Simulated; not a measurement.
# Al2ZnSe4, a composed functional: a self-consistent calculation at fixed positions

Program: an electronic-structure code (development build), plane waves with its own PAW datasets. The cell is a known structure type with other elements put in, then strained and with its atoms displaced. It was generated, and needn't be a real material.

## Input

Lengths are in Å, energies in eV and positions fractional. Keys for the starting density, mixing and convergence are left out.

```yaml
crystal:
  lattice:
    - [-0.052613, 5.593912, 0.088962]
    - [5.646047, -0.052613, 0.011903]
    - [2.784595, 2.680048, -5.633964]
  atoms:
    - { symbol: Al, position: [0.505002, 0.505946, 0.988548] }
    - { symbol: Zn, position: [0.983069, 0.002595, 0.013621] }
    - { symbol: Al, position: [0.736573, 0.243947, 0.508809] }
    - { symbol: Se, position: [0.383832, 0.39249, 0.737612] }
    - { symbol: Se, position: [0.632475, 0.131372, 0.246233] }
    - { symbol: Se, position: [0.87808, 0.874646, 0.746551] }
    - { symbol: Se, position: [0.121158, 0.622787, 0.250179] }
kpoints:
  mp_grid: { grid: [4, 4, 3], shift: [0.0, 0.0, 0.5] }
magnetization:
  spin_polarized: false
scf:
  occupations: { method: fermi_dirac, width: 0.1087 }
  lower_state_search: "off"
hamiltonian:
  pseudopotentials: { kind: paw }
  xc: { exchange: { rpbe: 0.15, b88: 0.85 }, correlation: pbe }
basis:
  ecutwfc: 420
```

## Result

- Free energy: -26331.3748 eV per cell, -3761.6250 eV per atom (its zero depends on the PAW datasets)
- Energy extrapolated to zero smearing: -26331.3748 eV per cell
- Valence electrons: 82
- k-points at the start of the run: 26
- Spin: not polarised

Electrons near each atom are the smooth valence density's integral over a sphere (radii in Å: Al 1.40, Zn 1.40, Se 1.40). The spheres may overlap, only waves up to 11 Å⁻¹ are summed, and the values aren't ionic charges.

| Atom | Electrons |
|---|---|
| Al 1 | 2.14 |
| Zn 2 | 11.31 |
| Al 3 | 2.17 |
| Se 4 | 15.12 |
| Se 5 | 15.15 |
| Se 6 | 15.10 |
| Se 7 | 15.05 |

Long-wave Fourier components of the smooth valence density, as its integral over the cell times exp(-iG·r), in electrons:

| h k l | d, Å | Re | Im |
|---|---|---|---|
| 0 0 1 | 5.682 | 9.44 | -0.75 |
| 1 0 0 | 5.081 | 8.92 | 3.70 |
| 0 1 0 | 5.065 | 7.22 | -0.97 |
| 0 1 1 | 5.046 | 7.89 | 0.14 |
| 1 0 1 | 4.955 | 9.39 | -1.59 |
| 1 -1 0 | 4.010 | 9.32 | 1.50 |
| 1 1 1 | 3.936 | 9.35 | 0.71 |
| 1 -1 -1 | 3.307 | 8.95 | -44.6 |
| 1 1 0 | 3.275 | 12.7 | 46.7 |
| 1 -1 1 | 3.247 | 8.17 | 46.2 |
| 1 1 2 | 3.197 | 9.93 | -46.1 |
| 1 0 -1 | 3.184 | 8.13 | 2.78 |
| 0 1 -1 | 3.152 | 10.1 | 1.61 |
| 0 1 2 | 3.139 | 7.94 | -1.99 |

This state isn't known to be the ground state.
